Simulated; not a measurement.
# Bi2Au4, a composed functional: a self-consistent calculation at fixed positions

Program: an electronic-structure code (development build), plane waves with its own PAW datasets. The cell matches entry 9013900 of the Crystallography Open Database, at 1.025 times its volume per atom.

## Input

Lengths are in Å, energies in eV and positions fractional. Keys for the starting density, mixing and convergence are left out.

```yaml
crystal:
  lattice:
    - [0.0, 4.004278, 4.004278]
    - [4.004278, 0.0, 4.004278]
    - [4.004278, 4.004278, 0.0]
  atoms:
    - { symbol: Bi, position: [0.0, 0.0, 0.0] }
    - { symbol: Bi, position: [0.25, 0.25, 0.25] }
    - { symbol: Au, position: [0.625, 0.625, 0.625] }
    - { symbol: Au, position: [0.125, 0.625, 0.625] }
    - { symbol: Au, position: [0.625, 0.625, 0.125] }
    - { symbol: Au, position: [0.625, 0.125, 0.625] }
kpoints:
  mp_grid: { grid: [2, 2, 2], shift: [0, 0, 0] }
magnetization:
  spin_polarized: false
scf:
  occupations: { method: fermi_dirac }
hamiltonian:
  pseudopotentials: { kind: paw }
  xc:
    exchange: pbe
    correlation: pbe
    exx: { coeff: 0.111, omega: 0.186 }
basis:
  ecutwfc: 420
```

## Result

The hybrid ran on the mesh above. Its free energy and density were then corrected to a 4×4×4 mesh, by adding the change that a PBE run showed between the two meshes.

- Free energy: -77399.2451 eV per cell, -12899.8742 eV per atom (its zero depends on the PAW datasets)
- Valence electrons: 106
- k-points at the start of the run: 3
- Spin: not polarised

Electrons near each atom are the smooth valence density's integral over a sphere (radii in Å: Bi 1.40, Au 1.40). The spheres may overlap, only waves up to 11 Å⁻¹ are summed, and the values aren't ionic charges.

| Atom | Electrons |
|---|---|
| Bi 1 | 12.66 |
| Bi 2 | 12.66 |
| Au 3 | 17.86 |
| Au 4 | 17.86 |
| Au 5 | 17.86 |
| Au 6 | 17.86 |

Long-wave Fourier components of the smooth valence density, as its integral over the cell times exp(-iG·r), in electrons:

| h k l | d, Å | Re | Im |
|---|---|---|---|
| 0 0 1 | 4.624 | -10.6 | 10.6 |
| 0 1 0 | 4.624 | -10.6 | 10.6 |
| 1 0 0 | 4.624 | -10.6 | 10.6 |
| 1 1 1 | 4.624 | -10.6 | -10.6 |
| 0 1 -1 | 2.832 | 14.7 | 0.00 |
| 1 0 -1 | 2.832 | 14.7 | 0.00 |
| 1 1 2 | 2.832 | 14.7 | 0.00 |
| 1 2 1 | 2.832 | 14.7 | 0.00 |
| 1 -1 0 | 2.832 | 14.7 | 0.00 |
| 2 1 1 | 2.832 | 14.7 | 0.00 |
| 0 1 2 | 2.415 | 19.1 | 19.1 |
| 0 2 1 | 2.415 | 19.1 | 19.1 |
| 1 0 2 | 2.415 | 19.1 | 19.1 |
| 1 1 -1 | 2.415 | 19.1 | -19.1 |

This state isn't known to be the ground state.
